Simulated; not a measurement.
# Hg2Bi4S8, r2SCAN: a self-consistent calculation at fixed positions

Program: an electronic-structure code (development build), plane waves with its own PAW datasets. The cell is disordered. It was generated, and needn't be a real material.

## Input

Lengths are in Å, energies in eV and positions fractional. Keys for the starting density, mixing and convergence are left out.

```yaml
crystal:
  lattice:
    - [5.721239, 0.13724, -0.716616]
    - [-1.140956, 7.953225, 0.371507]
    - [-1.217453, 0.770574, 7.695267]
  atoms:
    - { symbol: Hg, position: [0.646418, 0.720397, 0.371576] }
    - { symbol: Hg, position: [0.891805, 0.387912, 0.463286] }
    - { symbol: Bi, position: [0.309969, 0.652651, 0.639548] }
    - { symbol: Bi, position: [0.0392, 0.009406, 0.522208] }
    - { symbol: Bi, position: [0.236184, 0.258371, 0.836689] }
    - { symbol: Bi, position: [0.190574, 0.510926, 0.113147] }
    - { symbol: S, position: [0.861829, 0.672015, 0.75308] }
    - { symbol: S, position: [0.406718, 0.347721, 0.503724] }
    - { symbol: S, position: [0.693827, 0.345377, 0.096686] }
    - { symbol: S, position: [0.918014, 0.952758, 0.911692] }
    - { symbol: S, position: [0.647498, 0.680139, 0.015248] }
    - { symbol: S, position: [0.567535, 0.998871, 0.605503] }
    - { symbol: S, position: [0.145124, 0.825511, 0.248611] }
    - { symbol: S, position: [0.302487, 0.152099, 0.241654] }
kpoints:
  mp_grid: { grid: [3, 3, 3], shift: [0.5, 0.5, 0.5] }
magnetization:
  spin_polarized: false
scf:
  occupations: { method: fermi_dirac }
  lower_state_search: "off"
hamiltonian:
  pseudopotentials: { kind: paw }
  xc: r2scan
basis:
  ecutwfc: 500
```

## Result

- Free energy: -84540.2750 eV per cell, -6038.5911 eV per atom (its zero depends on the PAW datasets)
- Energy extrapolated to zero smearing: -84540.1348 eV per cell
- Valence electrons: 148
- k-points at the start of the run: 14
- Spin: not polarised

Electrons near each atom are the smooth valence density's integral over a sphere (radii in Å: Hg 1.40, Bi 1.40, S 1.32). The spheres may overlap, only waves up to 11 Å⁻¹ are summed, and the values aren't ionic charges.

| Atom | Electrons |
|---|---|
| Hg 1 | 18.53 |
| Hg 2 | 18.54 |
| Bi 3 | 12.63 |
| Bi 4 | 12.63 |
| Bi 5 | 12.67 |
| Bi 6 | 12.58 |
| S 7 | 5.12 |
| S 8 | 5.13 |
| S 9 | 5.07 |
| S 10 | 4.99 |
| S 11 | 5.05 |
| S 12 | 5.09 |
| S 13 | 5.10 |
| S 14 | 5.05 |

Long-wave Fourier components of the smooth valence density, as its integral over the cell times exp(-iG·r), in electrons:

| h k l | d, Å | Re | Im |
|---|---|---|---|
| 0 1 0 | 7.907 | -20.8 | 6.60 |
| 0 0 1 | 7.458 | -30.2 | -5.40 |
| 0 1 1 | 5.840 | 3.54 | 2.64 |
| 1 0 0 | 5.528 | 11.3 | -7.36 |
| 1 0 -1 | 5.122 | -16.7 | -17.1 |
| 0 1 -1 | 5.088 | -9.44 | -14.4 |
| 1 -1 0 | 4.716 | 17.4 | 13.6 |
| 1 -1 -1 | 4.677 | 8.78 | -6.54 |
| 1 1 0 | 4.366 | -9.51 | -13.6 |
| 1 1 -1 | 3.999 | 3.19 | 20.3 |
| 1 0 1 | 3.975 | 8.03 | -10.6 |
| 0 2 0 | 3.953 | -8.83 | 1.21 |
| 0 0 2 | 3.729 | 16.8 | 3.29 |
| 0 2 1 | 3.710 | 7.20 | -6.11 |

This state isn't known to be the ground state.
